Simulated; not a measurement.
# Ti2S4Na2, PBE +U: a self-consistent calculation at fixed positions

Program: an electronic-structure code (development build), plane waves with its own PAW datasets. The cell is a known structure type with other elements put in, at an estimated volume. It was generated, and needn't be a real material.

## Input

Lengths are in Å, energies in eV and positions fractional. Keys for the starting density, mixing and convergence are left out.

```yaml
crystal:
  lattice:
    - [1.678558, 0.969119, 7.029947]
    - [-1.678558, 2.907347, 0.0]
    - [1.678558, 4.845575, -7.029947]
  symmetry: { detect: false, time_reversal: true }
  atoms:
    - { symbol: Ti, position: [0.0, 0.0, 0.0], spin: 1.0 }
    - { symbol: Ti, position: [0.5, 0.0, 0.5], spin: 1.0 }
    - { symbol: S, position: [0.22, 0.61, 0.39] }
    - { symbol: S, position: [0.72, 0.61, 0.89] }
    - { symbol: Na, position: [0.16, 0.83, 0.67] }
    - { symbol: Na, position: [0.66, 0.83, 0.17] }
    - { symbol: S, position: [0.3, 0.4, 0.1] }
    - { symbol: S, position: [0.8, 0.4, 0.6] }
kpoints:
  mp_grid: { grid: [4, 6, 3], shift: [0.0, 0.0, 0.5] }
magnetization:
  spin_polarized: true
scf:
  occupations: { method: fermi_dirac, width: 0.0955 }
  lower_state_search: standard
hamiltonian:
  pseudopotentials: { kind: paw }
  xc: pbe
  hubbard:
    projectors: all-electron-ortho-atomic
    sites: [{ species: Ti, l: d, u_eff: 3.33 }]
    double_counting: amf
basis:
  ecutwfc: 420
```

## Result

- Free energy: -11590.0891 eV per cell, -1448.7611 eV per atom (its zero depends on the PAW datasets)
- Energy extrapolated to zero smearing: -11590.0870 eV per cell
- Valence electrons: 66
- k-points at the start of the run: 38
- Spin: collinear
- Total spin moment of the cell: about 0.0 μB

Electrons near each atom are the smooth valence density's integral over a sphere (radii in Å: Ti 1.40, S 1.32, Na 1.40). The spheres may overlap, only waves up to 11 Å⁻¹ are summed, and the values aren't ionic charges. The spin moments are the program's own, from other spheres that don't overlap.

| Atom | Electrons | Spin moment, μB |
|---|---|---|
| Ti 1 | 11.56 | 0.50 |
| Ti 2 | 11.56 | -0.50 |
| S 3 | 5.69 | 0.00 |
| S 4 | 5.69 | 0.00 |
| Na 5 | 8.29 | 0.00 |
| Na 6 | 8.29 | 0.00 |
| S 7 | 5.57 | 0.01 |
| S 8 | 5.57 | -0.01 |

Long-wave Fourier components of the smooth valence density, as its integral over the cell times exp(-iG·r), in electrons:

| h k l | d, Å | Re | Im |
|---|---|---|---|
| 1 0 -1 | 7.030 | 13.3 | -1.87 |
| 2 0 -2 | 3.515 | 20.9 | 3.55 |
| 0 1 0 | 2.880 | 12.6 | 11.8 |
| 1 0 1 | 2.880 | 12.6 | 11.8 |
| 0 1 2 | 2.880 | 12.6 | -11.8 |
| 1 1 1 | 2.803 | 9.45 | 10.8 |
| 0 0 2 | 2.803 | 9.45 | -10.8 |
| 1 -1 -1 | 2.803 | 9.45 | 10.8 |
| 2 0 0 | 2.546 | 0.84 | -10.4 |
| 1 1 -1 | 2.546 | 0.83 | -10.4 |
| 1 -1 -3 | 2.546 | 0.83 | -10.4 |
| 2 1 0 | 2.394 | 25.2 | -10.7 |
| 1 0 -3 | 2.394 | 25.2 | -10.7 |
| 2 -1 -2 | 2.394 | 25.2 | -10.7 |

This state isn't known to be the ground state.
